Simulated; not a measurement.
# B4N6Na2, r2SCAN: a self-consistent calculation at fixed positions

Program: an electronic-structure code (development build), plane waves with its own PAW datasets. The cell is a known structure type with other elements put in, at an estimated volume. It was generated, and needn't be a real material.

## Input

Lengths are in Å, energies in eV and positions fractional. Keys for the starting density, mixing and convergence are left out.

```yaml
crystal:
  lattice:
    - [4.393659, 2.553222, 0.0]
    - [4.393659, -2.553222, 0.0]
    - [0.0, 0.0, -4.527306]
  atoms:
    - { symbol: B, position: [0.019, 0.323, 0.0] }
    - { symbol: B, position: [0.981, 0.677, 0.5] }
    - { symbol: B, position: [0.677, 0.981, 0.0] }
    - { symbol: B, position: [0.323, 0.019, 0.5] }
    - { symbol: "N", position: [0.077, 0.373, 0.627] }
    - { symbol: "N", position: [0.923, 0.627, 0.127] }
    - { symbol: "N", position: [0.627, 0.923, 0.627] }
    - { symbol: "N", position: [0.373, 0.077, 0.127] }
    - { symbol: "N", position: [0.195, 0.805, 0.524] }
    - { symbol: "N", position: [0.805, 0.195, 0.024] }
    - { symbol: Na, position: [0.343, 0.657, 0.025] }
    - { symbol: Na, position: [0.657, 0.343, 0.525] }
kpoints:
  mp_grid: { grid: [4, 4, 4], shift: [0.0, 0.0, 0.0] }
magnetization:
  spin_polarized: false
scf:
  occupations: { method: fermi_dirac }
  lower_state_search: "off"
hamiltonian:
  pseudopotentials: { kind: paw }
  xc: r2scan
basis:
  ecutwfc: 500
```

## Result

- Free energy: -5914.8161 eV per cell, -492.9013 eV per atom (its zero depends on the PAW datasets)
- Energy extrapolated to zero smearing: -5914.6969 eV per cell
- Valence electrons: 60
- k-points at the start of the run: 21
- Spin: not polarised

Electrons near each atom are the smooth valence density's integral over a sphere (radii in Å: B 1.15, N 1.02, Na 1.40). The spheres may overlap, only waves up to 11 Å⁻¹ are summed, and the values aren't ionic charges.

| Atom | Electrons |
|---|---|
| B 1 | 3.89 |
| B 2 | 3.89 |
| B 3 | 3.89 |
| B 4 | 3.89 |
| N 5 | 5.06 |
| N 6 | 5.06 |
| N 7 | 5.06 |
| N 8 | 5.06 |
| N 9 | 5.07 |
| N 10 | 5.07 |
| Na 11 | 8.65 |
| Na 12 | 8.65 |

Long-wave Fourier components of the smooth valence density, as its integral over the cell times exp(-iG·r), in electrons:

| h k l | d, Å | Re | Im |
|---|---|---|---|
| 1 0 0 | 4.415 | -1.77 | 0.00 |
| 0 1 0 | 4.415 | -1.77 | 0.00 |
| 1 1 0 | 4.394 | 3.50 | 0.00 |
| 1 0 1 | 3.161 | -2.08 | -3.75 |
| 1 0 -1 | 3.161 | 2.08 | -3.75 |
| 0 1 1 | 3.161 | 2.08 | 3.75 |
| 0 1 -1 | 3.161 | -2.08 | 3.75 |
| 1 -1 0 | 2.553 | -14.1 | 0.00 |
| 1 2 0 | 2.541 | -9.99 | 0.00 |
| 2 1 0 | 2.541 | -9.99 | 0.00 |
| 0 0 2 | 2.264 | 18.5 | -15.3 |
| 1 -1 1 | 2.224 | -4.70 | 9.30 |
| 1 -1 -1 | 2.224 | 4.70 | 9.30 |
| 2 1 1 | 2.216 | 1.76 | -4.40 |

This state isn't known to be the ground state.
